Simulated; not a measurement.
# Pr2O2As2, HSE06: a self-consistent calculation at fixed positions

Program: an electronic-structure code (development build), plane waves with its own PAW datasets. The cell is a known structure type with other elements put in, at an estimated volume. It was generated, and needn't be a real material.

## Input

Lengths are in Å, energies in eV and positions fractional. Keys for the starting density, mixing and convergence are left out.

```yaml
crystal:
  lattice:
    - [3.906861, 0.0, 0.0]
    - [0.0, 3.906861, 0.0]
    - [0.0, 0.0, 6.567693]
  atoms:
    - { symbol: Pr, position: [0.0, 0.5, 0.18] }
    - { symbol: Pr, position: [0.5, 0.0, 0.82] }
    - { symbol: O, position: [0.0, 0.0, 0.0] }
    - { symbol: O, position: [0.5, 0.5, 0.0] }
    - { symbol: As, position: [0.0, 0.5, 0.64] }
    - { symbol: As, position: [0.5, 0.0, 0.36] }
kpoints:
  mp_grid: { grid: [3, 3, 2], shift: [0, 0, 0] }
magnetization:
  spin_polarized: false
scf:
  occupations: { method: fermi_dirac }
hamiltonian:
  pseudopotentials: { kind: paw }
  xc: hse06
basis:
  ecutwfc: 420
```

## Result

The hybrid ran on the mesh above. Its free energy and density were then corrected to a 5×5×3 mesh, by adding the change that a PBE run showed between the two meshes.

- Free energy: -24726.8330 eV per cell, -4121.1388 eV per atom (its zero depends on the PAW datasets)
- Valence electrons: 68
- Spin: not polarised

Electrons near each atom are the smooth valence density's integral over a sphere (radii in Å: Pr 1.40, O 0.95, As 1.40). The spheres may overlap, only waves up to 11 Å⁻¹ are summed, and the values aren't ionic charges.

| Atom | Electrons |
|---|---|
| Pr 1 | 10.57 |
| Pr 2 | 10.57 |
| O 3 | 5.79 |
| O 4 | 5.79 |
| As 5 | 13.98 |
| As 6 | 13.98 |

Long-wave Fourier components of the smooth valence density, as its integral over the cell times exp(-iG·r), in electrons:

| h k l | d, Å | Re | Im |
|---|---|---|---|
| 0 0 1 | 6.568 | 2.96 | 0.00 |
| 0 1 1 | 3.358 | 0.00 | -4.95 |
| 0 1 -1 | 3.358 | 0.00 | 4.95 |
| 1 0 1 | 3.358 | 0.00 | 4.95 |
| 1 0 -1 | 3.358 | 0.00 | -4.95 |
| 0 0 2 | 3.284 | -2.43 | 0.00 |
| 1 1 0 | 2.763 | -20.1 | 0.00 |
| 1 -1 0 | 2.763 | -20.1 | 0.00 |
| 1 1 1 | 2.546 | 15.7 | 0.00 |
| 1 1 -1 | 2.546 | 15.7 | 0.00 |
| 1 -1 1 | 2.546 | 15.7 | 0.00 |
| 1 -1 -1 | 2.546 | 15.8 | 0.00 |
| 0 1 2 | 2.514 | 0.00 | 23.7 |
| 0 1 -2 | 2.514 | 0.00 | -23.6 |

This state isn't known to be the ground state.
